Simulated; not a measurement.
# Pd2CeGa3, r2SCAN: a self-consistent calculation at fixed positions

Program: an electronic-structure code (development build), plane waves with its own PAW datasets. The cell is strained, with displaced atoms. It was generated, and needn't be a real material.

## Input

Lengths are in Å, energies in eV and positions fractional. Keys for the starting density, mixing and convergence are left out.

```yaml
crystal:
  lattice:
    - [5.528956, -0.026105, 0.072029]
    - [-2.787085, 4.81746, 0.00168]
    - [0.056777, 0.034309, 4.303555]
  atoms:
    - { symbol: Pd, position: [0.31853, 0.633238, 0.018624] }
    - { symbol: Pd, position: [0.677923, 0.314545, 0.983013] }
    - { symbol: Ce, position: [0.950016, 0.960884, 0.010341] }
    - { symbol: Ga, position: [0.528521, 0.014408, 0.480793] }
    - { symbol: Ga, position: [0.504456, 0.522676, 0.518086] }
    - { symbol: Ga, position: [0.961539, 0.441505, 0.508117] }
kpoints:
  mp_grid: { grid: [4, 4, 4], shift: [0.0, 0.0, 0.5] }
magnetization:
  spin_polarized: false
scf:
  occupations: { method: fermi_dirac, width: 0.0394 }
  lower_state_search: "off"
hamiltonian:
  pseudopotentials: { kind: paw }
  xc: r2scan
basis:
  ecutwfc: 500
```

## Result

- Free energy: -31935.6840 eV per cell, -5322.6140 eV per atom (its zero depends on the PAW datasets)
- Energy extrapolated to zero smearing: -31935.6717 eV per cell
- Valence electrons: 87
- k-points at the start of the run: 32
- Spin: not polarised

Electrons near each atom are the smooth valence density's integral over a sphere (radii in Å: Pd 1.40, Ce 1.40, Ga 1.40). The spheres may overlap, only waves up to 11 Å⁻¹ are summed, and the values aren't ionic charges.

| Atom | Electrons |
|---|---|
| Pd 1 | 17.37 |
| Pd 2 | 17.49 |
| Ce 3 | 9.24 |
| Ga 4 | 12.19 |
| Ga 5 | 12.10 |
| Ga 6 | 12.24 |

Long-wave Fourier components of the smooth valence density, as its integral over the cell times exp(-iG·r), in electrons:

| h k l | d, Å | Re | Im |
|---|---|---|---|
| 1 -1 0 | 4.811 | -18.9 | 6.66 |
| 0 1 0 | 4.804 | -18.6 | -4.12 |
| 1 0 0 | 4.771 | -16.6 | 7.26 |
| 0 0 1 | 4.302 | 4.06 | -0.16 |
| 1 0 1 | 3.245 | 1.41 | -2.52 |
| 1 -1 1 | 3.231 | 3.81 | 0.34 |
| 0 1 1 | 3.231 | 2.87 | -0.56 |
| 1 -1 -1 | 3.183 | -0.79 | -1.84 |
| 0 1 -1 | 3.180 | -1.74 | 4.43 |
| 1 0 -1 | 3.147 | 5.91 | -2.99 |
| 1 -2 0 | 2.783 | 15.1 | -13.9 |
| 2 -1 0 | 2.764 | 15.9 | -5.67 |
| 1 1 0 | 2.759 | 17.5 | 1.67 |
| 2 -2 0 | 2.406 | 18.1 | 1.36 |

This state isn't known to be the ground state.
